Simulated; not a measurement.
# Zr2Ir, ωPBEh: a self-consistent calculation at fixed positions

Program: an electronic-structure code (development build), plane waves with its own PAW datasets. The cell is a known structure type with other elements put in, at an estimated volume. It was generated, and needn't be a real material.

## Input

Lengths are in Å, energies in eV and positions fractional. Keys for the starting density, mixing and convergence are left out.

```yaml
crystal:
  lattice:
    - [0.0, 3.154746, 0.0]
    - [3.154746, 0.0, 0.0]
    - [1.577373, 1.577373, -5.543946]
  atoms:
    - { symbol: Zr, position: [0.34, 0.34, 0.32] }
    - { symbol: Zr, position: [0.66, 0.66, 0.68] }
    - { symbol: Ir, position: [0.0, 0.0, 0.0] }
kpoints:
  mp_grid: { grid: [4, 4, 2], shift: [0, 0, 0] }
magnetization:
  spin_polarized: false
scf:
  occupations: { method: fermi_dirac }
hamiltonian:
  pseudopotentials: { kind: paw }
  xc: wpbeh
basis:
  ecutwfc: 420
```

## Result

The hybrid ran on the mesh above. Its free energy and density were then corrected to a 6×6×3 mesh, by adding the change that a PBE run showed between the two meshes.

- Free energy: -20297.5362 eV per cell, -6765.8454 eV per atom (its zero depends on the PAW datasets)
- Valence electrons: 41
- k-points at the start of the run: 14
- Spin: not polarised

Electrons near each atom are the smooth valence density's integral over a sphere (radii in Å: Zr 1.40, Ir 1.40). The spheres may overlap, only waves up to 11 Å⁻¹ are summed, and the values aren't ionic charges.

| Atom | Electrons |
|---|---|
| Zr 1 | 10.21 |
| Zr 2 | 10.21 |
| Ir 3 | 16.03 |

Long-wave Fourier components of the smooth valence density, as the integral over the cell of the density times exp(-iG·r), in electrons:

| h k l | d, Å | Re | Im |
|---|---|---|---|
| 0 0 1 | 5.544 | 6.27 | 0.00 |
| 0 1 0 | 3.034 | 3.67 | 0.00 |
| 0 1 1 | 3.034 | 3.67 | 0.00 |
| 1 0 0 | 3.034 | 3.67 | 0.00 |
| 1 0 1 | 3.034 | 3.67 | 0.00 |
| 0 0 2 | 2.772 | 2.41 | 0.00 |
| 0 1 2 | 2.400 | 16.2 | 0.00 |
| 0 1 -1 | 2.400 | 16.2 | 0.00 |
| 1 0 2 | 2.400 | 16.2 | 0.00 |
| 1 0 -1 | 2.400 | 16.2 | 0.00 |
| 1 1 1 | 2.231 | 14.4 | 0.00 |
| 1 -1 0 | 2.231 | 14.4 | 0.00 |
| 1 1 0 | 2.070 | 3.24 | 0.00 |
| 1 1 2 | 2.070 | 3.24 | 0.00 |

This state isn't known to be the ground state.
